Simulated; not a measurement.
# Ni2Sn2Ti2, r2SCAN: a self-consistent calculation at fixed positions

Program: an electronic-structure code (development build), plane waves with its own PAW datasets. The cell is disordered. It was generated, and needn't be a real material.

## Input

Lengths are in Å, energies in eV and positions fractional. Keys for the starting density, mixing and convergence are left out.

```yaml
crystal:
  lattice:
    - [4.985036, 0.881818, 0.331765]
    - [-0.058697, 4.902142, 0.784711]
    - [-0.71443, -0.108571, 4.69522]
  atoms:
    - { symbol: Ni, position: [0.258993, 0.055617, 0.968259] }
    - { symbol: Ni, position: [0.564708, 0.251901, 0.290203] }
    - { symbol: Sn, position: [0.209274, 0.579, 0.848985] }
    - { symbol: Sn, position: [0.81093, 0.885246, 0.039012] }
    - { symbol: Ti, position: [0.071645, 0.283271, 0.418589] }
    - { symbol: Ti, position: [0.630598, 0.692142, 0.549491] }
kpoints:
  mp_grid: { grid: [4, 4, 4], shift: [0.5, 0.0, 0.0] }
magnetization:
  spin_polarized: false
scf:
  occupations: { method: fermi_dirac }
  lower_state_search: "off"
hamiltonian:
  pseudopotentials: { kind: paw }
  xc: r2scan
basis:
  ecutwfc: 500
```

## Result

- Free energy: -28775.4298 eV per cell, -4795.9050 eV per atom (its zero depends on the PAW datasets)
- Energy extrapolated to zero smearing: -28775.3287 eV per cell
- Valence electrons: 88
- k-points at the start of the run: 32
- Spin: not polarised

Electrons near each atom are the smooth valence density's integral over a sphere (radii in Å: Ni 1.38, Sn 1.40, Ti 1.40). The spheres may overlap, only waves up to 11 Å⁻¹ are summed, and the values aren't ionic charges.

| Atom | Electrons |
|---|---|
| Ni 1 | 17.74 |
| Ni 2 | 17.66 |
| Sn 3 | 12.54 |
| Sn 4 | 12.52 |
| Ti 5 | 10.68 |
| Ti 6 | 10.69 |

Long-wave Fourier components of the smooth valence density, as the integral over the cell of the density times exp(-iG·r), in electrons:

| h k l | d, Å | Re | Im |
|---|---|---|---|
| 1 0 0 | 4.967 | -6.62 | -7.27 |
| 0 1 0 | 4.835 | 8.03 | -9.41 |
| 0 0 1 | 4.677 | 11.2 | -7.79 |
| 1 1 0 | 3.836 | -9.84 | 4.26 |
| 0 1 1 | 3.652 | -1.70 | 1.52 |
| 1 0 -1 | 3.615 | -8.27 | -24.1 |
| 1 0 1 | 3.228 | 19.6 | -6.38 |
| 1 -1 0 | 3.183 | 9.23 | -6.09 |
| 0 1 -1 | 3.130 | 38.8 | 11.2 |
| 1 1 1 | 3.017 | 7.93 | 4.80 |
| 1 1 -1 | 2.917 | -10.3 | 10.4 |
| 1 -1 -1 | 2.873 | 12.1 | -11.8 |
| 2 0 0 | 2.484 | -11.3 | -17.0 |
| 1 -1 1 | 2.442 | -8.42 | -9.01 |

This state isn't known to be the ground state. Spin polarisation was switched off, and a magnetic state may lie much lower.
